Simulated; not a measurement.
# InH4, a composed functional: a self-consistent calculation at fixed positions

Program: an electronic-structure code (development build), plane waves with its own PAW datasets. The system is an isolated atom, molecule or cluster in a periodic box.

## Input

Lengths are in Å, energies in eV and positions fractional. Keys for the starting density, mixing and convergence are left out.

```yaml
crystal:
  lattice:
    - [12.00907, 0.0, 0.0]
    - [0.0, 12.00907, 0.0]
    - [0.0, 0.0, 12.00907]
  atoms:
    - { symbol: In, position: [0.5, 0.5, 0.5] }
    - { symbol: H, position: [0.581051475, 0.581051475, 0.581051475] }
    - { symbol: H, position: [0.581051475, 0.418948525, 0.418948525] }
    - { symbol: H, position: [0.418948525, 0.581051475, 0.418948525] }
    - { symbol: H, position: [0.418948525, 0.418948525, 0.581051475] }
kpoints:
  mp_grid: { grid: [1, 1, 1], shift: [0.0, 0.0, 0.0] }
magnetization:
  spin_polarized: true
scf:
  occupations: { method: fermi_dirac }
hamiltonian:
  pseudopotentials: { kind: paw }
  xc:
    exchange: { pbe: { weight: 1.0, kappa: 1.275, mu: 0.2009 } }
    correlation: { pbe: { weight: 1.0, beta: 0.0865 } }
basis:
  ecutwfc: 420
```

## Result

- Free energy: -5639.8171 eV per cell, -1127.9634 eV per atom (its zero depends on the PAW datasets)
- Energy extrapolated to zero smearing: -5639.7209 eV per cell
- Valence electrons: 17
- k-points at the start of the run: 1
- Spin: collinear
- Total spin moment of the cell: about -1.0 μB

Electrons near each atom are the smooth valence density's integral over a sphere (radii in Å: In 1.40, H 0.66). The spheres may overlap, only waves up to 11 Å⁻¹ are summed, and the values aren't ionic charges. The spin moments are the program's own, from other spheres that don't overlap.

| Atom | Electrons | Spin moment, μB |
|---|---|---|
| In 1 | 11.88 | -0.03 |
| H 2 | 0.64 | -0.13 |
| H 3 | 0.64 | -0.13 |
| H 4 | 0.64 | -0.13 |
| H 5 | 0.64 | -0.13 |

Long-wave Fourier components of the smooth valence density, as its integral over the cell times exp(-iG·r), in electrons:

| h k l | d, Å | Re | Im |
|---|---|---|---|
| 0 0 1 | 12.009 | -15.8 | 0.00 |
| 0 1 0 | 12.009 | -15.8 | 0.00 |
| 1 0 0 | 12.009 | -15.8 | 0.00 |
| 0 1 1 | 8.492 | 14.8 | 0.00 |
| 0 1 -1 | 8.492 | 14.8 | 0.00 |
| 1 0 1 | 8.492 | 14.8 | 0.00 |
| 1 0 -1 | 8.492 | 14.8 | 0.00 |
| 1 1 0 | 8.492 | 14.8 | 0.00 |
| 1 -1 0 | 8.492 | 14.8 | 0.00 |
| 1 1 1 | 6.933 | -13.9 | -0.47 |
| 1 1 -1 | 6.933 | -13.9 | 0.47 |
| 1 -1 1 | 6.933 | -13.9 | 0.47 |
| 1 -1 -1 | 6.933 | -13.9 | -0.47 |
| 0 0 2 | 6.005 | 12.9 | 0.00 |

This state isn't known to be the ground state.
